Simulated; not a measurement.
# GeCo2, PBEsol with spin-orbit coupling: a self-consistent calculation at fixed positions

Program: an electronic-structure code (development build), plane waves with its own PAW datasets. The cell is a known structure type with other elements put in, at an estimated volume. It was generated, and needn't be a real material.

## Input

Lengths are in Å, energies in eV and positions fractional. Keys for the starting density, mixing and convergence are left out.

```yaml
crystal:
  lattice:
    - [0.0, 2.988775, 2.988775]
    - [2.988775, 0.0, 2.988775]
    - [2.988775, 2.988775, 0.0]
  atoms:
    - { symbol: Ge, position: [0.0, 0.0, 0.0] }
    - { symbol: Co, position: [0.25, 0.25, 0.25] }
    - { symbol: Co, position: [0.75, 0.75, 0.75] }
kpoints:
  mp_grid: { grid: [5, 5, 5], shift: [0.0, 0.0, 0.0] }
magnetization:
  noncollinear: true
  spin_orbit: true
scf:
  occupations: { method: gaussian, width: 0.0152 }
hamiltonian:
  pseudopotentials: { kind: paw_fr }
  xc: pbesol
basis:
  ecutwfc: 420
```

## Result

- Free energy: -14437.9361 eV per cell, -4812.6454 eV per atom (its zero depends on the PAW datasets)
- Energy extrapolated to zero smearing: -14437.9350 eV per cell
- Valence electrons: 48
- k-points at the start of the run: 10
- Spin: spinor wavefunctions, with every site's spin moment under 0.01 μB

Electrons near each atom are the smooth valence density's integral over a sphere (radii in Å: Ge 1.40, Co 1.39). The spheres may overlap, only waves up to 11 Å⁻¹ are summed, and the values aren't ionic charges.

| Atom | Electrons |
|---|---|
| Ge 1 | 13.12 |
| Co 2 | 16.36 |
| Co 3 | 16.36 |

Long-wave Fourier components of the smooth valence density, as the integral over the cell of the density times exp(-iG·r), in electrons:

| h k l | d, Å | Re | Im |
|---|---|---|---|
| 0 1 0 | 3.451 | 10.3 | 0.00 |
| 1 0 0 | 3.451 | 10.3 | 0.00 |
| 0 0 1 | 3.451 | 10.3 | 0.00 |
| 1 1 1 | 3.451 | 10.3 | 0.00 |
| 0 1 1 | 2.989 | -15.4 | 0.00 |
| 1 0 1 | 2.989 | -15.4 | 0.00 |
| 1 1 0 | 2.989 | -15.4 | 0.00 |
| 0 1 -1 | 2.113 | 27.6 | 0.00 |
| 1 0 -1 | 2.113 | 27.6 | 0.00 |
| 1 1 2 | 2.113 | 27.6 | 0.00 |
| 1 2 1 | 2.113 | 27.6 | 0.00 |
| 1 -1 0 | 2.113 | 27.6 | 0.00 |
| 2 1 1 | 2.113 | 27.6 | 0.00 |
| 0 2 1 | 1.802 | 6.60 | 0.00 |

A later search on this cell and these settings reached a lower state, so the state above isn't the ground state.
